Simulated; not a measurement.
# F6Sb, HSE06: a self-consistent calculation at fixed positions

Program: an electronic-structure code (development build), plane waves with its own PAW datasets. The system is an isolated atom, molecule or cluster in a periodic box.

## Input

Lengths are in Å, energies in eV and positions fractional. Keys for the starting density, mixing and convergence are left out.

```yaml
crystal:
  lattice:
    - [13.888539, 0.0, 0.0]
    - [0.0, 13.427869, 0.0]
    - [0.0, 0.0, 13.766454]
  atoms:
    - { symbol: F, position: [0.495218569, 0.411904048, 0.598226712] }
    - { symbol: F, position: [0.424665822, 0.41573375, 0.431786898] }
    - { symbol: F, position: [0.398241573, 0.563724513, 0.544651116] }
    - { symbol: F, position: [0.601758427, 0.43659929, 0.452573783] }
    - { symbol: F, position: [0.57798136, 0.581883866, 0.567011216] }
    - { symbol: F, position: [0.504689451, 0.588095952, 0.401773288] }
    - { symbol: Sb, position: [0.497979462, 0.502468267, 0.500189728] }
kpoints:
  mp_grid: { grid: [1, 1, 1], shift: [0, 0, 0] }
magnetization:
  spin_polarized: false
scf:
  occupations: { method: fermi_dirac }
hamiltonian:
  pseudopotentials: { kind: paw }
  xc: hse06
basis:
  ecutwfc: 420
```

## Result

- Free energy: -11330.8766 eV per cell, -1618.6967 eV per atom (its zero depends on the PAW datasets)
- Valence electrons: 57
- k-points at the start of the run: 1
- Spin: not polarised

Electrons near each atom are the smooth valence density's integral over a sphere (radii in Å: F 0.96, Sb 1.40). The spheres may overlap, only waves up to 11 Å⁻¹ are summed, and the values aren't ionic charges.

| Atom | Electrons |
|---|---|
| F 1 | 6.74 |
| F 2 | 6.74 |
| F 3 | 6.85 |
| F 4 | 6.74 |
| F 5 | 6.76 |
| F 6 | 6.78 |
| Sb 7 | 15.85 |

Long-wave Fourier components of the smooth valence density, as its integral over the cell times exp(-iG·r), in electrons:

| h k l | d, Å | Re | Im |
|---|---|---|---|
| 1 0 0 | 13.889 | -51.6 | -0.08 |
| 0 0 1 | 13.767 | -51.5 | -0.15 |
| 0 1 0 | 13.428 | -50.8 | 0.14 |
| 1 0 1 | 9.777 | 46.5 | 0.23 |
| 1 0 -1 | 9.777 | 46.6 | -0.05 |
| 1 1 0 | 9.654 | 45.9 | -0.06 |
| 1 -1 0 | 9.654 | 46.2 | 0.18 |
| 0 1 1 | 9.612 | 46.0 | -0.06 |
| 0 1 -1 | 9.612 | 46.3 | -0.28 |
| 1 1 1 | 7.904 | -42.2 | -0.06 |
| 1 1 -1 | 7.904 | -41.2 | 0.19 |
| 1 -1 1 | 7.904 | -41.4 | -0.31 |
| 1 -1 -1 | 7.904 | -42.1 | -0.13 |
| 2 0 0 | 6.944 | 37.7 | 0.20 |

This state isn't known to be the ground state.
